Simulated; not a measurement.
# Cu3SbSe4, a composed functional: a self-consistent calculation at fixed positions

Program: an electronic-structure code (development build), plane waves with its own PAW datasets. The cell is strained, with displaced atoms. It was generated, and needn't be a real material.

## Input

Lengths are in Å, energies in eV and positions fractional. Keys for the starting density, mixing and convergence are left out.

```yaml
crystal:
  lattice:
    - [0.081095, 5.602586, -0.124693]
    - [5.669909, 0.081095, 0.036041]
    - [2.839595, 2.966073, -5.673195]
  atoms:
    - { symbol: Cu, position: [0.518421, 0.452513, 0.011869] }
    - { symbol: Sb, position: [0.981142, 0.00469, 0.990401] }
    - { symbol: Se, position: [0.629976, 0.624792, 0.23333] }
    - { symbol: Se, position: [0.365426, 0.873527, 0.744425] }
    - { symbol: Se, position: [0.10455, 0.125104, 0.296603] }
    - { symbol: Se, position: [0.865161, 0.383103, 0.727892] }
    - { symbol: Cu, position: [0.773225, 0.256347, 0.486773] }
    - { symbol: Cu, position: [0.235395, 0.782922, 0.499306] }
kpoints:
  mp_grid: { grid: [4, 4, 3], shift: [0.5, 0.5, 0.5] }
magnetization:
  spin_polarized: false
scf:
  occupations: { method: fermi_dirac }
  lower_state_search: "off"
hamiltonian:
  pseudopotentials: { kind: paw }
  xc: { exchange: pbe, correlation: pbe }
basis:
  ecutwfc: 420
```

## Result

- Free energy: -48236.4310 eV per cell, -6029.5539 eV per atom (its zero depends on the PAW datasets)
- Energy extrapolated to zero smearing: -48236.4013 eV per cell
- Valence electrons: 136
- k-points at the start of the run: 24
- Spin: not polarised

Electrons near each atom are the smooth valence density's integral over a sphere (radii in Å: Cu 1.40, Sb 1.40, Se 1.40). The spheres may overlap, only waves up to 11 Å⁻¹ are summed, and the values aren't ionic charges.

| Atom | Electrons |
|---|---|
| Cu 1 | 18.61 |
| Sb 2 | 13.25 |
| Se 3 | 15.19 |
| Se 4 | 15.13 |
| Se 5 | 15.38 |
| Se 6 | 15.26 |
| Cu 7 | 18.95 |
| Cu 8 | 18.68 |

Long-wave Fourier components of the smooth valence density, as its integral over the cell times exp(-iG·r), in electrons:

| h k l | d, Å | Re | Im |
|---|---|---|---|
| 0 0 1 | 5.624 | -10.0 | -1.56 |
| 1 0 1 | 5.102 | -10.8 | 6.56 |
| 0 1 0 | 5.090 | -2.13 | -5.14 |
| 0 1 1 | 5.034 | -12.0 | 1.56 |
| 1 0 0 | 4.924 | 0.33 | 4.84 |
| 1 1 1 | 4.042 | -5.59 | 11.2 |
| 1 -1 0 | 3.925 | -6.27 | -8.79 |
| 1 1 2 | 3.318 | 52.9 | 44.8 |
| 1 -1 1 | 3.282 | 54.9 | -46.4 |
| 1 1 0 | 3.248 | 55.9 | -46.5 |
| 1 0 2 | 3.181 | 3.31 | 9.16 |
| 1 -1 -1 | 3.159 | 49.1 | 41.2 |
| 0 1 -1 | 3.147 | -8.13 | -2.07 |
| 0 1 2 | 3.108 | 4.92 | 4.24 |

This state isn't known to be the ground state.
